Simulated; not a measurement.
# Lu, revPBE0: a self-consistent calculation at fixed positions

Program: an electronic-structure code (development build), plane waves with its own PAW datasets. The system is an isolated atom, molecule or cluster in a periodic box.

## Input

Lengths are in Å, energies in eV and positions fractional. Keys for the starting density, mixing and convergence are left out.

```yaml
crystal:
  lattice:
    - [10.267766, 0.0, 0.0]
    - [0.0, 10.267766, 0.0]
    - [0.0, 0.0, 10.267766]
  atoms:
    - { symbol: Lu, position: [0.5, 0.5, 0.5], spin: 1.0 }
kpoints:
  mp_grid: { grid: [1, 1, 1], shift: [0, 0, 0] }
magnetization:
  spin_polarized: true
scf:
  occupations: { method: gaussian, width: 0.0474 }
hamiltonian:
  pseudopotentials: { kind: paw }
  xc: revpbe0
basis:
  ecutwfc: 420
```

## Result

- Free energy: -14732.7184 eV per cell, -14732.7184 eV per atom (its zero depends on the PAW datasets)
- Valence electrons: 25
- Spin: collinear
- Total spin moment of the cell: about 1.0 μB

Electrons near each atom are the smooth valence density's integral over a sphere (radii in Å: Lu 1.40). The spheres may overlap, only waves up to 11 Å⁻¹ are summed, and the values aren't ionic charges. The spin moments are the program's own, from other spheres that don't overlap.

| Atom | Electrons | Spin moment, μB |
|---|---|---|
| Lu 1 | 22.71 | 1.00 |

Long-wave Fourier components of the smooth valence density, as its integral over the cell times exp(-iG·r), in electrons:

| h k l | d, Å | Re | Im |
|---|---|---|---|
| 0 0 1 | 10.268 | -23.8 | 0.00 |
| 0 1 0 | 10.268 | -23.8 | 0.00 |
| 1 0 0 | 10.268 | -23.9 | 0.00 |
| 0 1 1 | 7.260 | 22.8 | 0.00 |
| 0 1 -1 | 7.260 | 22.8 | 0.00 |
| 1 0 1 | 7.260 | 22.9 | 0.00 |
| 1 0 -1 | 7.260 | 22.9 | 0.00 |
| 1 1 0 | 7.260 | 22.9 | 0.00 |
| 1 -1 0 | 7.260 | 22.9 | 0.00 |
| 1 1 1 | 5.928 | -22.0 | 0.00 |
| 1 1 -1 | 5.928 | -22.0 | 0.00 |
| 1 -1 1 | 5.928 | -22.0 | 0.00 |
| 1 -1 -1 | 5.928 | -22.0 | 0.00 |
| 0 0 2 | 5.134 | 21.3 | 0.00 |

This state isn't known to be the ground state.
